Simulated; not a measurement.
# Zn3S4, r2SCAN: a self-consistent calculation at fixed positions

Program: an electronic-structure code (development build), plane waves with its own PAW datasets. The cell is a known structure type with other elements put in, then strained and with its atoms displaced. It was generated, and needn't be a real material.

## Input

Lengths are in Å, energies in eV and positions fractional. Keys for the starting density, mixing and convergence are left out.

```yaml
crystal:
  lattice:
    - [-0.094519, 5.201268, -0.135142]
    - [5.083782, -0.094519, -0.041088]
    - [2.535324, 2.687215, -5.411235]
  atoms:
    - { symbol: Zn, position: [0.979066, 0.990941, 0.010128] }
    - { symbol: Zn, position: [0.738828, 0.245116, 0.49911] }
    - { symbol: S, position: [0.384533, 0.414915, 0.739661] }
    - { symbol: S, position: [0.616231, 0.138, 0.251258] }
    - { symbol: S, position: [0.847475, 0.868405, 0.754] }
    - { symbol: S, position: [0.14075, 0.617164, 0.255505] }
    - { symbol: Zn, position: [0.495776, 0.508864, 0.990538] }
kpoints:
  mp_grid: { grid: [4, 4, 4], shift: [0.5, 0.0, 0.5] }
magnetization:
  spin_polarized: false
scf:
  occupations: { method: fermi_dirac }
  lower_state_search: "off"
hamiltonian:
  pseudopotentials: { kind: paw }
  xc: r2scan
total_charge: 1
basis:
  ecutwfc: 500
```

## Result

- Free energy: -13607.8042 eV per cell, -1943.9720 eV per atom (its zero depends on the PAW datasets)
- Energy extrapolated to zero smearing: -13607.7143 eV per cell
- Valence electrons: 59
- k-points at the start of the run: 32
- Spin: not polarised

Electrons near each atom are the smooth valence density's integral over a sphere (radii in Å: Zn 1.40, S 1.32). The spheres may overlap, only waves up to 11 Å⁻¹ are summed, and the values aren't ionic charges.

| Atom | Electrons |
|---|---|
| Zn 1 | 11.33 |
| Zn 2 | 11.61 |
| S 3 | 5.23 |
| S 4 | 5.24 |
| S 5 | 5.35 |
| S 6 | 5.24 |
| Zn 7 | 11.97 |

Long-wave Fourier components of the smooth valence density, as its integral over the cell times exp(-iG·r), in electrons:

| h k l | d, Å | Re | Im |
|---|---|---|---|
| 0 0 1 | 5.317 | 9.98 | -0.09 |
| 1 0 1 | 4.765 | -0.16 | -10.1 |
| 0 1 1 | 4.615 | -1.31 | 9.64 |
| 1 0 0 | 4.575 | -1.96 | 11.2 |
| 0 1 0 | 4.554 | -0.86 | -8.26 |
| 1 -1 0 | 3.702 | 9.16 | 2.25 |
| 1 1 1 | 3.566 | 9.19 | 0.22 |
| 1 -1 1 | 3.073 | 24.6 | 12.2 |
| 1 1 2 | 3.029 | 24.7 | -8.15 |
| 1 -1 -1 | 3.004 | 25.9 | -8.56 |
| 1 0 2 | 3.001 | -0.11 | 7.35 |
| 0 1 2 | 2.931 | 0.68 | -9.42 |
| 1 1 0 | 2.899 | 24.9 | 11.6 |
| 0 1 -1 | 2.884 | 0.81 | 10.4 |

This state isn't known to be the ground state.
